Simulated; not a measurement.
# Al4Ru3, r2SCAN: a self-consistent calculation at fixed positions

Program: an electronic-structure code (development build), plane waves with its own PAW datasets. The cell is a known structure type with other elements put in, at an estimated volume. It was generated, and needn't be a real material.

## Input

Lengths are in Å, energies in eV and positions fractional. Keys for the starting density, mixing and convergence are left out.

```yaml
crystal:
  lattice:
    - [0.0, -1.802765, 3.041925]
    - [0.691044, -1.665049, -3.041925]
    - [9.046584, 0.0, 0.0]
  atoms:
    - { symbol: Al, position: [0.295, 0.59, 0.115] }
    - { symbol: Ru, position: [0.219, 0.438, 0.343] }
    - { symbol: Al, position: [0.871, 0.742, 0.387] }
    - { symbol: Al, position: [0.704, 0.408, 0.888] }
    - { symbol: Ru, position: [0.783, 0.566, 0.651] }
    - { symbol: Ru, position: [0.0, 0.0, 0.0] }
    - { symbol: Al, position: [0.131, 0.262, 0.607] }
kpoints:
  mp_grid: { grid: [6, 6, 2], shift: [0.0, 0.5, 0.0] }
magnetization:
  spin_polarized: false
scf:
  occupations: { method: gaussian, width: 0.0166 }
  lower_state_search: "off"
hamiltonian:
  pseudopotentials: { kind: paw }
  xc: r2scan
basis:
  ecutwfc: 500
```

## Result

- Free energy: -19823.3939 eV per cell, -2831.9134 eV per atom (its zero depends on the PAW datasets)
- Energy extrapolated to zero smearing: -19823.3937 eV per cell
- Valence electrons: 60
- k-points at the start of the run: 24
- Spin: not polarised

Electrons near each atom are the smooth valence density's integral over a sphere (radii in Å: Al 1.40, Ru 1.40). The spheres may overlap, only waves up to 11 Å⁻¹ are summed, and the values aren't ionic charges.

| Atom | Electrons |
|---|---|
| Al 1 | 3.62 |
| Ru 2 | 16.28 |
| Al 3 | 4.09 |
| Al 4 | 3.42 |
| Ru 5 | 16.22 |
| Ru 6 | 15.95 |
| Al 7 | 4.09 |

Long-wave Fourier components of the smooth valence density, as its integral over the cell times exp(-iG·r), in electrons:

| h k l | d, Å | Re | Im |
|---|---|---|---|
| 0 0 1 | 8.813 | -2.13 | -0.43 |
| 0 0 2 | 4.407 | 4.56 | -0.33 |
| 0 1 1 | 3.042 | 14.3 | 0.05 |
| 1 0 0 | 3.042 | 14.3 | -0.04 |
| 1 -1 0 | 3.042 | 14.3 | 0.04 |
| 1 0 1 | 2.983 | -9.23 | -0.22 |
| 1 -1 -1 | 2.983 | -9.23 | 0.22 |
| 0 1 0 | 2.983 | -9.21 | 0.22 |
| 0 0 3 | 2.938 | 28.3 | 1.12 |
| 1 0 -1 | 2.779 | 21.3 | -0.29 |
| 1 -1 1 | 2.779 | 21.3 | 0.29 |
| 0 1 2 | 2.779 | 21.3 | 0.29 |
| 0 1 -1 | 2.650 | 22.5 | -0.48 |
| 1 0 2 | 2.650 | 22.4 | 0.48 |

This state isn't known to be the ground state.
